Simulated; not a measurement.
# LaTl3, PBEsol: a self-consistent calculation at fixed positions

Program: an electronic-structure code (development build), plane waves with its own PAW datasets. The cell is a known structure type with other elements put in, then strained and with its atoms displaced. It was generated, and needn't be a real material.

## Input

Lengths are in Å, energies in eV and positions fractional. Keys for the starting density, mixing and convergence are left out.

```yaml
crystal:
  lattice:
    - [4.781433, -0.040771, 0.04519]
    - [-0.040771, 4.939974, 0.090024]
    - [0.04519, 0.090024, 4.848781]
  atoms:
    - { symbol: La, position: [0.975702, 0.974337, 0.022345] }
    - { symbol: Tl, position: [0.99427, 0.489108, 0.496978] }
    - { symbol: Tl, position: [0.477683, 0.018917, 0.480124] }
    - { symbol: Tl, position: [0.50519, 0.540732, 0.987484] }
kpoints:
  mp_grid: { grid: [4, 4, 4], shift: [0.5, 0.0, 0.5] }
magnetization:
  spin_polarized: false
scf:
  occupations: { method: fermi_dirac }
  lower_state_search: "off"
hamiltonian:
  pseudopotentials: { kind: paw }
  xc: pbesol
basis:
  ecutwfc: 420
```

## Result

- Free energy: -40049.6890 eV per cell, -10012.4223 eV per atom (its zero depends on the PAW datasets)
- Energy extrapolated to zero smearing: -40049.6509 eV per cell
- Valence electrons: 50
- k-points at the start of the run: 32
- Spin: not polarised

Electrons near each atom are the smooth valence density's integral over a sphere (radii in Å: La 1.40, Tl 1.40). The spheres may overlap, only waves up to 11 Å⁻¹ are summed, and the values aren't ionic charges.

| Atom | Electrons |
|---|---|
| La 1 | 8.23 |
| Tl 2 | 11.30 |
| Tl 3 | 11.32 |
| Tl 4 | 11.32 |

Long-wave Fourier components of the smooth valence density, as its integral over the cell times exp(-iG·r), in electrons:

| h k l | d, Å | Re | Im |
|---|---|---|---|
| 0 1 0 | 4.937 | -2.62 | 1.84 |
| 0 0 1 | 4.846 | -2.86 | -1.66 |
| 1 0 0 | 4.780 | -2.83 | 0.38 |
| 0 1 1 | 3.524 | -2.94 | 2.19 |
| 1 -1 0 | 3.464 | -2.97 | -0.07 |
| 1 0 1 | 3.436 | -3.31 | 1.32 |
| 1 1 0 | 3.405 | -3.59 | -1.71 |
| 0 1 -1 | 3.396 | -2.64 | 6.29 |
| 1 0 -1 | 3.371 | -3.22 | 2.23 |
| 1 1 1 | 2.839 | 22.6 | 1.00 |
| 1 -1 -1 | 2.834 | 22.7 | 1.92 |
| 1 -1 1 | 2.802 | 21.7 | 3.69 |
| 1 1 -1 | 2.736 | 21.0 | -0.90 |
| 0 2 0 | 2.468 | 17.8 | -2.34 |

This state isn't known to be the ground state.
